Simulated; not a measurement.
# PdCoO2, r2SCAN: a self-consistent calculation at fixed positions

Program: an electronic-structure code (development build), plane waves with its own PAW datasets. The cell is strained, with displaced atoms. It was generated, and needn't be a real material.

## Input

Lengths are in Å, energies in eV and positions fractional. Keys for the starting density, mixing and convergence are left out.

```yaml
crystal:
  lattice:
    - [1.427853, 2.39002, 0.006881]
    - [-1.409698, 2.379539, 0.001744]
    - [0.004709, -1.579421, 5.83454]
  atoms:
    - { symbol: Pd, position: [0.949859, 0.999796, 0.003996] }
    - { symbol: Co, position: [0.489799, 0.516146, 0.48492] }
    - { symbol: O, position: [0.169641, 0.090303, 0.349116] }
    - { symbol: O, position: [0.930253, 0.840298, 0.670736] }
kpoints:
  mp_grid: { grid: [7, 7, 3], shift: [0.5, 0.5, 0.5] }
magnetization:
  spin_polarized: false
scf:
  occupations: { method: methfessel_paxton, width: 0.1369 }
  lower_state_search: "off"
hamiltonian:
  pseudopotentials: { kind: paw }
  xc: r2scan
basis:
  ecutwfc: 500
```

## Result

- Free energy: -13252.5441 eV per cell, -3313.1360 eV per atom (its zero depends on the PAW datasets)
- Energy extrapolated to zero smearing: -13252.5440 eV per cell
- Valence electrons: 47
- k-points at the start of the run: 74
- Spin: not polarised

Electrons near each atom are the smooth valence density's integral over a sphere (radii in Å: Pd 1.40, Co 1.39, O 0.95). The spheres may overlap, only waves up to 11 Å⁻¹ are summed, and the values aren't ionic charges.

| Atom | Electrons |
|---|---|
| Pd 1 | 17.50 |
| Co 2 | 18.65 |
| O 3 | 5.93 |
| O 4 | 5.78 |

Long-wave Fourier components of the smooth valence density, as its integral over the cell times exp(-iG·r), in electrons:

| h k l | d, Å | Re | Im |
|---|---|---|---|
| 0 0 1 | 5.837 | -5.37 | -1.46 |
| 0 0 2 | 2.919 | 19.8 | 2.18 |
| 1 0 0 | 2.425 | 3.18 | 0.50 |
| 0 1 0 | 2.407 | 3.56 | 2.26 |
| 1 1 -1 | 2.362 | 3.90 | 4.31 |
| 1 0 -1 | 2.353 | 20.8 | 2.37 |
| 0 1 -1 | 2.343 | 21.3 | -1.39 |
| 1 1 0 | 2.303 | 19.4 | 2.32 |
| 1 0 1 | 2.140 | 11.9 | 6.30 |
| 0 1 1 | 2.124 | 11.9 | -1.27 |
| 1 1 -2 | 2.091 | 11.2 | 0.41 |
| 1 0 -2 | 2.001 | -8.09 | 4.93 |
| 0 1 -2 | 1.998 | -7.12 | 1.23 |
| 1 1 1 | 1.974 | -7.53 | 2.35 |

This state isn't known to be the ground state.
